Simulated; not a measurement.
# Mn2Cd2Ta, PBE: a self-consistent calculation at fixed positions

Program: an electronic-structure code (development build), plane waves with its own PAW datasets. The cell is a known structure type with other elements put in, at an estimated volume. It was generated, and needn't be a real material.

## Input

Lengths are in Å, energies in eV and positions fractional. Keys for the starting density, mixing and convergence are left out.

```yaml
crystal:
  lattice:
    - [0.0, 4.131555, 0.0]
    - [4.131555, 0.0, 0.0]
    - [2.065778, 2.065778, -5.058636]
  atoms:
    - { symbol: Mn, position: [0.75, 0.25, 0.5] }
    - { symbol: Mn, position: [0.25, 0.75, 0.5] }
    - { symbol: Cd, position: [0.375, 0.375, 0.25] }
    - { symbol: Cd, position: [0.625, 0.625, 0.75] }
    - { symbol: Ta, position: [0.0, 0.0, 0.0] }
kpoints:
  mp_grid: { grid: [5, 5, 4], shift: [0.0, 0.0, 0.0] }
magnetization:
  spin_polarized: false
scf:
  occupations: { method: fermi_dirac }
  lower_state_search: "off"
hamiltonian:
  pseudopotentials: { kind: paw }
  xc: pbe
basis:
  ecutwfc: 420
```

## Result

- Free energy: -34232.0416 eV per cell, -6846.4083 eV per atom (its zero depends on the PAW datasets)
- Energy extrapolated to zero smearing: -34231.8924 eV per cell
- Valence electrons: 83
- k-points at the start of the run: 33
- Spin: not polarised

Electrons near each atom are the smooth valence density's integral over a sphere (radii in Å: Mn 1.40, Cd 1.40, Ta 1.40). The spheres may overlap, only waves up to 11 Å⁻¹ are summed, and the values aren't ionic charges.

| Atom | Electrons |
|---|---|
| Mn 1 | 14.68 |
| Mn 2 | 14.68 |
| Cd 3 | 19.32 |
| Cd 4 | 19.32 |
| Ta 5 | 10.68 |

Long-wave Fourier components of the smooth valence density, as its integral over the cell times exp(-iG·r), in electrons:

| h k l | d, Å | Re | Im |
|---|---|---|---|
| 0 0 1 | 5.059 | -16.2 | 0.00 |
| 0 1 0 | 3.825 | -13.6 | 0.00 |
| 0 1 1 | 3.825 | -13.6 | 0.00 |
| 1 0 0 | 3.825 | -13.6 | 0.00 |
| 1 0 1 | 3.825 | -13.6 | 0.00 |
| 1 1 1 | 2.921 | 12.1 | 0.00 |
| 1 -1 0 | 2.921 | 12.1 | 0.00 |
| 0 1 -1 | 2.613 | 22.4 | 0.00 |
| 1 0 2 | 2.613 | 22.4 | 0.00 |
| 0 1 2 | 2.613 | 22.4 | 0.00 |
| 1 0 -1 | 2.613 | 22.4 | 0.00 |
| 1 1 0 | 2.530 | 23.5 | 0.00 |
| 1 1 2 | 2.530 | 23.5 | 0.00 |
| 1 -1 1 | 2.530 | 23.5 | 0.00 |

This state isn't known to be the ground state.
